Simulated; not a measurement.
# Au6Ga2Sr2, r2SCAN: a self-consistent calculation at fixed positions

Program: an electronic-structure code (development build), plane waves with its own PAW datasets. The cell is a known structure type with other elements put in, at an estimated volume, with no exact symmetry. It was generated, and needn't be a real material.

## Input

Lengths are in Å, energies in eV and positions fractional. Keys for the starting density, mixing and convergence are left out.

```yaml
crystal:
  lattice:
    - [6.2707012, 0.18554659, -0.01391404]
    - [0.18554659, 6.26051585, -0.20790586]
    - [-0.01218481, -0.18206833, 5.52795362]
  atoms:
    - { symbol: Au, position: [0.983623, 0.501147, 0.496766] }
    - { symbol: Au, position: [0.967241, 0.017035, 0.513669] }
    - { symbol: Au, position: [0.501321, 0.03698, 0.492192] }
    - { symbol: Au, position: [0.477397, 0.519061, 0.474069] }
    - { symbol: Au, position: [0.252896, 0.256383, 0.833712] }
    - { symbol: Au, position: [0.736456, 0.729418, 0.174106] }
    - { symbol: Ga, position: [0.239378, 0.223714, 0.271145] }
    - { symbol: Ga, position: [0.710574, 0.785813, 0.738764] }
    - { symbol: Sr, position: [0.267064, 0.728169, 0.000247] }
    - { symbol: Sr, position: [0.771566, 0.256496, 0.986084] }
kpoints:
  mp_grid: { grid: [3, 3, 3], shift: [0.0, 0.0, 0.0] }
magnetization:
  spin_polarized: false
scf:
  occupations: { method: gaussian, width: 0.1495 }
  lower_state_search: "off"
hamiltonian:
  pseudopotentials: { kind: paw }
  xc: r2scan
basis:
  ecutwfc: 500
```

## Result

- Free energy: -93677.1394 eV per cell, -9367.7139 eV per atom (its zero depends on the PAW datasets)
- Energy extrapolated to zero smearing: -93677.1274 eV per cell
- Valence electrons: 160
- k-points at the start of the run: 14
- Spin: not polarised

Electrons near each atom are the smooth valence density's integral over a sphere (radii in Å: Au 1.40, Ga 1.40, Sr 1.40). The spheres may overlap, only waves up to 11 Å⁻¹ are summed, and the values aren't ionic charges.

| Atom | Electrons |
|---|---|
| Au 1 | 17.89 |
| Au 2 | 17.90 |
| Au 3 | 18.02 |
| Au 4 | 17.90 |
| Au 5 | 17.97 |
| Au 6 | 17.99 |
| Ga 7 | 12.44 |
| Ga 8 | 12.30 |
| Sr 9 | 8.03 |
| Sr 10 | 8.04 |

Long-wave Fourier components of the smooth valence density, as its integral over the cell times exp(-iG·r), in electrons:

| h k l | d, Å | Re | Im |
|---|---|---|---|
| 1 0 0 | 6.262 | -3.89 | 2.52 |
| 0 1 0 | 6.242 | -0.17 | -3.89 |
| 0 0 1 | 5.519 | -36.7 | -2.06 |
| 1 1 0 | 4.558 | -37.8 | -2.09 |
| 1 -1 0 | 4.296 | 36.3 | 9.17 |
| 0 1 -1 | 4.277 | -8.41 | -2.02 |
| 1 0 -1 | 4.144 | -4.19 | -4.26 |
| 1 0 1 | 4.137 | 3.42 | -0.86 |
| 0 1 1 | 4.006 | 3.14 | 7.89 |
| 1 1 -1 | 3.602 | 4.95 | -5.07 |
| 1 -1 1 | 3.465 | -4.94 | -3.29 |
| 1 1 1 | 3.432 | -5.39 | -4.71 |
| 1 -1 -1 | 3.320 | 7.42 | 0.29 |
| 2 0 0 | 3.131 | -3.97 | 5.64 |

This state isn't known to be the ground state.
